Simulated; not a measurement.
# Ag2Ge2Ca, a composed functional: a self-consistent calculation at fixed positions

Program: an electronic-structure code (development build), plane waves with its own PAW datasets. The cell matches entry 7209366 of the Crystallography Open Database, at 0.981 times its volume per atom.

## Input

Lengths are in Å, energies in eV and positions fractional. Keys for the starting density, mixing and convergence are left out.

```yaml
crystal:
  lattice:
    - [0.0, 4.302103, 0.0]
    - [4.302103, 0.0, 0.0]
    - [2.151052, 2.151052, -5.429791]
  atoms:
    - { symbol: Ag, position: [0.75, 0.25, 0.5] }
    - { symbol: Ag, position: [0.25, 0.75, 0.5] }
    - { symbol: Ge, position: [0.389, 0.389, 0.222] }
    - { symbol: Ge, position: [0.611, 0.611, 0.778] }
    - { symbol: Ca, position: [0.0, 0.0, 0.0] }
kpoints:
  mp_grid: { grid: [5, 5, 4], shift: [0.0, 0.0, 0.0] }
magnetization:
  spin_polarized: false
scf:
  occupations: { method: fermi_dirac }
  lower_state_search: "off"
hamiltonian:
  pseudopotentials: { kind: paw }
  xc: { exchange: r2scan, correlation: pbe }
basis:
  ecutwfc: 500
```

## Result

- Free energy: -25635.0814 eV per cell, -5127.0163 eV per atom (its zero depends on the PAW datasets)
- Energy extrapolated to zero smearing: -25635.0596 eV per cell
- Valence electrons: 76
- k-points at the start of the run: 33
- Spin: not polarised

Electrons near each atom are the smooth valence density's integral over a sphere (radii in Å: Ag 1.40, Ge 1.40, Ca 1.40). The spheres may overlap, only waves up to 11 Å⁻¹ are summed, and the values aren't ionic charges.

| Atom | Electrons |
|---|---|
| Ag 1 | 18.22 |
| Ag 2 | 18.22 |
| Ge 3 | 13.11 |
| Ge 4 | 13.11 |
| Ca 5 | 8.37 |

Long-wave Fourier components of the smooth valence density, as its integral over the cell times exp(-iG·r), in electrons:

| h k l | d, Å | Re | Im |
|---|---|---|---|
| 0 0 1 | 5.430 | -20.9 | 0.00 |
| 0 1 0 | 4.000 | -10.3 | 0.00 |
| 0 1 1 | 4.000 | -10.3 | 0.00 |
| 1 0 0 | 4.000 | -10.3 | 0.00 |
| 1 0 1 | 4.000 | -10.3 | 0.00 |
| 1 -1 0 | 3.042 | -0.46 | 0.00 |
| 1 1 1 | 3.042 | -0.45 | 0.00 |
| 0 1 2 | 2.770 | 14.4 | 0.00 |
| 0 1 -1 | 2.770 | 14.4 | 0.00 |
| 1 0 2 | 2.770 | 14.4 | 0.00 |
| 1 0 -1 | 2.770 | 14.4 | 0.00 |
| 0 0 2 | 2.715 | 11.3 | 0.00 |
| 1 1 0 | 2.654 | 31.0 | 0.00 |
| 1 1 2 | 2.654 | 31.0 | 0.00 |

This state isn't known to be the ground state.
